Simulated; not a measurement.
# Sr2MnO4, PBE +U: a self-consistent calculation at fixed positions

Program: an electronic-structure code (development build), plane waves with its own PAW datasets. The cell is strained, with displaced atoms. It was generated, and needn't be a real material.

## Input

Lengths are in Å, energies in eV and positions fractional. Keys for the starting density, mixing and convergence are left out.

```yaml
crystal:
  lattice:
    - [-0.011565, 3.706404, 1.7e-05]
    - [3.714299, -0.011565, -0.033408]
    - [1.906486, 1.847391, -6.136136]
  atoms:
    - { symbol: Sr, position: [0.355978, 0.346267, 0.271623] }
    - { symbol: Sr, position: [0.638181, 0.67405, 0.692881] }
    - { symbol: Mn, position: [0.005126, 0.984613, 0.993772] }
    - { symbol: O, position: [0.462572, 0.994486, 0.014743] }
    - { symbol: O, position: [0.984609, 0.490143, 0.000754] }
    - { symbol: O, position: [0.151805, 0.150246, 0.679153] }
    - { symbol: O, position: [0.820817, 0.857514, 0.328693] }
kpoints:
  mp_grid: { grid: [5, 5, 3], shift: [0.0, 0.5, 0.0] }
magnetization:
  spin_polarized: true
scf:
  occupations: { method: fermi_dirac, width: 0.1266 }
hamiltonian:
  pseudopotentials: { kind: paw }
  xc: pbe
  hubbard:
    projectors: all-electron-ortho-atomic
    sites: [{ species: Mn, l: d, u: 2.78, j: 0.8 }]
basis:
  ecutwfc: 420
```

## Result

- Free energy: -13262.3180 eV per cell, -1894.6169 eV per atom (its zero depends on the PAW datasets)
- Energy extrapolated to zero smearing: -13262.3165 eV per cell
- Valence electrons: 59
- k-points at the start of the run: 38
- Spin: collinear
- Total spin moment of the cell: about 3.0 μB

Electrons near each atom are the smooth valence density's integral over a sphere (radii in Å: Sr 1.40, Mn 1.40, O 0.95). The spheres may overlap, only waves up to 11 Å⁻¹ are summed, and the values aren't ionic charges. The spin moments are the program's own, from other spheres that don't overlap.

| Atom | Electrons | Spin moment, μB |
|---|---|---|
| Sr 1 | 8.27 | 0.01 |
| Sr 2 | 8.25 | 0.00 |
| Mn 3 | 16.09 | 2.22 |
| O 4 | 5.83 | 0.10 |
| O 5 | 5.81 | 0.09 |
| O 6 | 5.68 | 0.04 |
| O 7 | 5.68 | 0.01 |

Eigenvalues of the Hubbard occupation matrices (spin up; spin down):

- Mn 3 3d: 0.42 0.47 0.99 0.99 0.99; 0.17 0.18 0.19 0.35 0.38

Long-wave Fourier components of the smooth valence density, as its integral over the cell times exp(-iG·r), in electrons:

| h k l | d, Å | Re | Im |
|---|---|---|---|
| 0 0 1 | 6.119 | 15.6 | -0.37 |
| 0 1 1 | 3.572 | 7.42 | 0.34 |
| 1 0 1 | 3.547 | 9.87 | -0.72 |
| 1 0 0 | 3.547 | 9.15 | -0.74 |
| 0 1 0 | 3.536 | 11.3 | 1.18 |
| 0 0 2 | 3.059 | 5.56 | -1.64 |
| 0 1 2 | 2.771 | 8.07 | 2.63 |
| 1 0 2 | 2.743 | 8.57 | 2.13 |
| 1 0 -1 | 2.743 | 8.84 | -3.30 |
| 0 1 -1 | 2.722 | 8.94 | -0.58 |
| 1 -1 0 | 2.632 | 17.1 | -0.66 |
| 1 1 1 | 2.615 | 17.1 | 0.42 |
| 1 -1 -1 | 2.429 | -3.79 | -3.32 |
| 1 1 2 | 2.416 | -3.91 | 0.12 |

This state isn't known to be the ground state.
